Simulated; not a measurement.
# O2Sb4Ba4Mn3, PBE +U: a self-consistent calculation at fixed positions

Program: an electronic-structure code (development build), plane waves with its own PAW datasets. The cell is a crystal's, with a point defect. It was generated, and needn't be a real material.

## Input

Lengths are in Å, energies in eV and positions fractional. Keys for the starting density, mixing and convergence are left out.

```yaml
crystal:
  lattice:
    - [4.63372, 0.000927, -0.000675]
    - [-2.316057, 4.011828, 0.000471]
    - [-0.002873, 0.000654, 19.712963]
  atoms:
    - { symbol: O, position: [0.376114, 0.638428, 0.748751], spin: 0.0 }
    - { symbol: O, position: [0.718099, 0.387584, 0.247129], spin: 0.0 }
    - { symbol: Sb, position: [0.328291, 0.672225, 0.382755], spin: 0.0 }
    - { symbol: Sb, position: [0.639616, 0.315881, 0.890536], spin: 0.0 }
    - { symbol: Sb, position: [0.377514, 0.704322, 0.111614], spin: 0.0 }
    - { symbol: Sb, position: [0.647475, 0.332315, 0.628142], spin: 0.0 }
    - { symbol: Ba, position: [0.009557, 0.99974, 0.242058], spin: 0.0 }
    - { symbol: Ba, position: [0.945425, 0.951809, 0.737083], spin: 0.0 }
    - { symbol: Ba, position: [0.965735, 0.044467, 0.994669], spin: 0.0 }
    - { symbol: Ba, position: [0.977232, 0.960041, 0.502913], spin: 0.0 }
    - { symbol: Mn, position: [0.270217, 0.673239, 0.644763], spin: 4.5 }
    - { symbol: Mn, position: [0.696368, 0.305091, 0.139973], spin: 4.5 }
    - { symbol: Mn, position: [0.688088, 0.317957, 0.356374], spin: 4.5 }
kpoints:
  mp_grid: { grid: [5, 5, 1], shift: [0.0, 0.0, 0.0] }
magnetization:
  spin_polarized: true
scf:
  occupations: { method: fermi_dirac }
  lower_state_search: "off"
hamiltonian:
  pseudopotentials: { kind: paw }
  xc: pbe
  hubbard:
    projectors: all-electron-ortho-atomic
    sites: [{ species: Mn, l: d, u_eff: 5.7 }]
total_charge: 2
basis:
  ecutwfc: 420
```

## Result

- Free energy: -62585.7828 eV per cell, -4814.2910 eV per atom (its zero depends on the PAW datasets)
- Energy extrapolated to zero smearing: -62585.6656 eV per cell
- Valence electrons: 155
- k-points at the start of the run: 13
- Spin: collinear
- Total spin moment of the cell: about 12.0 μB

Electrons near each atom are the smooth valence density's integral over a sphere (radii in Å: O 0.95, Sb 1.40, Ba 1.40, Mn 1.40). The spheres may overlap, only waves up to 11 Å⁻¹ are summed, and the values aren't ionic charges. The spin moments are the program's own, from other spheres that don't overlap.

| Atom | Electrons | Spin moment, μB |
|---|---|---|
| O 1 | 5.53 | -0.21 |
| O 2 | 5.61 | -0.03 |
| Sb 3 | 13.23 | -0.15 |
| Sb 4 | 12.88 | -0.62 |
| Sb 5 | 13.26 | -0.12 |
| Sb 6 | 13.28 | -0.15 |
| Ba 7 | 7.39 | 0.01 |
| Ba 8 | 7.46 | 0.00 |
| Ba 9 | 7.36 | -0.07 |
| Ba 10 | 7.31 | 0.00 |
| Mn 11 | 14.08 | 4.01 |
| Mn 12 | 14.01 | 4.06 |
| Mn 13 | 13.93 | 4.11 |

Long-wave Fourier components of the smooth valence density, as its integral over the cell times exp(-iG·r), in electrons:

| h k l | d, Å | Re | Im |
|---|---|---|---|
| 0 0 1 | 19.713 | -7.56 | -10.3 |
| 0 0 2 | 9.857 | -15.4 | -16.5 |
| 0 0 3 | 6.571 | 18.2 | -7.21 |
| 0 0 4 | 4.928 | -44.6 | 13.1 |
| 1 0 0 | 4.013 | -20.8 | 14.8 |
| 0 1 0 | 4.012 | -19.4 | -8.52 |
| 1 -1 0 | 4.012 | -30.1 | -7.69 |
| 0 0 5 | 3.943 | -4.06 | 10.0 |
| 1 0 -1 | 3.933 | -12.2 | 7.43 |
| 1 0 1 | 3.933 | 8.25 | 11.5 |
| 0 1 1 | 3.932 | -2.42 | -7.90 |
| 1 -1 -1 | 3.932 | 6.80 | -9.76 |
| 0 1 -1 | 3.932 | 13.2 | -11.9 |
| 1 -1 1 | 3.931 | 1.61 | 8.67 |

This state isn't known to be the ground state.
